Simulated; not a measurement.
# Bi4P4, HSE06: a self-consistent calculation at fixed positions

Program: an electronic-structure code (development build), plane waves with its own PAW datasets. The cell is a known structure type with other elements put in, then strained and with its atoms displaced. It was generated, and needn't be a real material.

## Input

Lengths are in Å, energies in eV and positions fractional. Keys for the starting density, mixing and convergence are left out.

```yaml
crystal:
  lattice:
    - [-3.358212, 3.360493, 4.21521]
    - [3.374196, -3.401031, 4.261729]
    - [3.377987, 3.420807, -4.248574]
  atoms:
    - { symbol: Bi, position: [0.185425, 0.180661, 0.990527] }
    - { symbol: Bi, position: [0.808605, 0.812669, 0.999573] }
    - { symbol: Bi, position: [0.748804, 0.240395, 0.490617] }
    - { symbol: Bi, position: [0.248014, 0.749405, 0.49665] }
    - { symbol: P, position: [0.308392, 0.294996, 0.603994] }
    - { symbol: P, position: [0.286987, 0.697381, 0.990307] }
    - { symbol: P, position: [0.697573, 0.703168, 0.400551] }
    - { symbol: P, position: [0.706691, 0.299393, 0.003142] }
kpoints:
  mp_grid: { grid: [2, 2, 3], shift: [0, 0, 0] }
magnetization:
  spin_polarized: false
scf:
  occupations: { method: fermi_dirac, width: 0.0154 }
hamiltonian:
  pseudopotentials: { kind: paw }
  xc: hse06
basis:
  ecutwfc: 420
```

## Result

The hybrid ran on the mesh above. Its free energy and density were then corrected to a 4×4×4 mesh, by adding the change that a PBE run showed between the two meshes.

- Free energy: -52620.7137 eV per cell, -6577.5892 eV per atom (its zero depends on the PAW datasets)
- Valence electrons: 80
- k-points at the start of the run: 8
- Spin: not polarised

Electrons near each atom are the smooth valence density's integral over a sphere (radii in Å: Bi 1.40, P 1.39). The spheres may overlap, only waves up to 11 Å⁻¹ are summed, and the values aren't ionic charges.

| Atom | Electrons |
|---|---|
| Bi 1 | 12.67 |
| Bi 2 | 12.67 |
| Bi 3 | 12.65 |
| Bi 4 | 12.65 |
| P 5 | 4.10 |
| P 6 | 4.10 |
| P 7 | 4.10 |
| P 8 | 4.11 |

Long-wave Fourier components of the smooth valence density, as its integral over the cell times exp(-iG·r), in electrons:

| h k l | d, Å | Re | Im |
|---|---|---|---|
| 0 1 -1 | 5.320 | 4.26 | -0.12 |
| 0 1 0 | 5.291 | 5.92 | 0.20 |
| 1 0 -1 | 5.271 | 3.68 | -0.09 |
| 1 0 0 | 5.270 | 4.76 | 0.18 |
| 0 0 1 | 4.799 | 1.33 | 0.01 |
| 1 -1 0 | 4.771 | 1.06 | 0.23 |
| 1 1 -1 | 4.238 | -24.1 | -0.11 |
| 1 -1 1 | 3.390 | 28.2 | 0.85 |
| 1 -1 -1 | 3.376 | 27.9 | -1.59 |
| 0 2 -1 | 3.184 | 5.74 | 0.38 |
| 1 1 -2 | 3.183 | 5.18 | -0.45 |
| 1 1 0 | 3.170 | 5.79 | 0.40 |
| 2 0 -1 | 3.154 | 4.92 | -0.56 |
| 0 1 -2 | 2.865 | 6.88 | -0.11 |

This state isn't known to be the ground state.
